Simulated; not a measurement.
# Se2H2, PBE: a self-consistent calculation at fixed positions

Program: an electronic-structure code (development build), plane waves with its own PAW datasets. The cell is a known structure type with other elements put in, at an estimated volume. It was generated, and needn't be a real material.

## Input

Lengths are in Å, energies in eV and positions fractional. Keys for the starting density, mixing and convergence are left out.

```yaml
crystal:
  lattice:
    - [1.94751, 3.373183, 0.0]
    - [-1.94751, 3.373183, 0.0]
    - [0.0, 0.0, 6.469203]
  atoms:
    - { symbol: Se, position: [0.3333, 0.3334, 0.25] }
    - { symbol: Se, position: [0.6666, 0.6667, 0.75] }
    - { symbol: H, position: [0.0, 0.0, 0.0] }
    - { symbol: H, position: [0.0, 0.0, 0.5] }
kpoints:
  mp_grid: { grid: [5, 5, 3], shift: [0.0, 0.0, 0.0] }
magnetization:
  spin_polarized: false
scf:
  occupations: { method: fermi_dirac }
  lower_state_search: "off"
hamiltonian:
  pseudopotentials: { kind: paw }
  xc: pbe
basis:
  ecutwfc: 420
```

## Result

- Free energy: -10963.5795 eV per cell, -2740.8949 eV per atom (its zero depends on the PAW datasets)
- Energy extrapolated to zero smearing: -10963.4905 eV per cell
- Valence electrons: 34
- k-points at the start of the run: 18
- Spin: not polarised

Electrons near each atom are the smooth valence density's integral over a sphere (radii in Å: Se 1.40, H 0.66). The spheres may overlap, only waves up to 11 Å⁻¹ are summed, and the values aren't ionic charges.

| Atom | Electrons |
|---|---|
| Se 1 | 14.42 |
| Se 2 | 14.42 |
| H 3 | 0.38 |
| H 4 | 0.38 |

Long-wave Fourier components of the smooth valence density, as its integral over the cell times exp(-iG·r), in electrons:

| h k l | d, Å | Re | Im |
|---|---|---|---|
| 0 1 0 | 3.373 | -10.3 | 0.00 |
| 1 0 0 | 3.373 | -10.3 | 0.00 |
| 1 1 0 | 3.373 | -10.3 | 0.00 |
| 0 0 2 | 3.235 | -21.3 | 0.00 |
| 0 1 1 | 2.991 | -18.6 | 0.01 |
| 0 1 -1 | 2.991 | 18.6 | -0.01 |
| 1 0 1 | 2.991 | -18.6 | -0.01 |
| 1 0 -1 | 2.991 | 18.6 | 0.01 |
| 1 1 1 | 2.991 | 18.6 | 0.00 |
| 1 1 -1 | 2.991 | -18.6 | 0.00 |
| 0 1 2 | 2.335 | 9.66 | 0.00 |
| 0 1 -2 | 2.335 | 9.66 | 0.00 |
| 1 0 2 | 2.335 | 9.66 | 0.00 |
| 1 0 -2 | 2.335 | 9.66 | 0.00 |

This state isn't known to be the ground state.
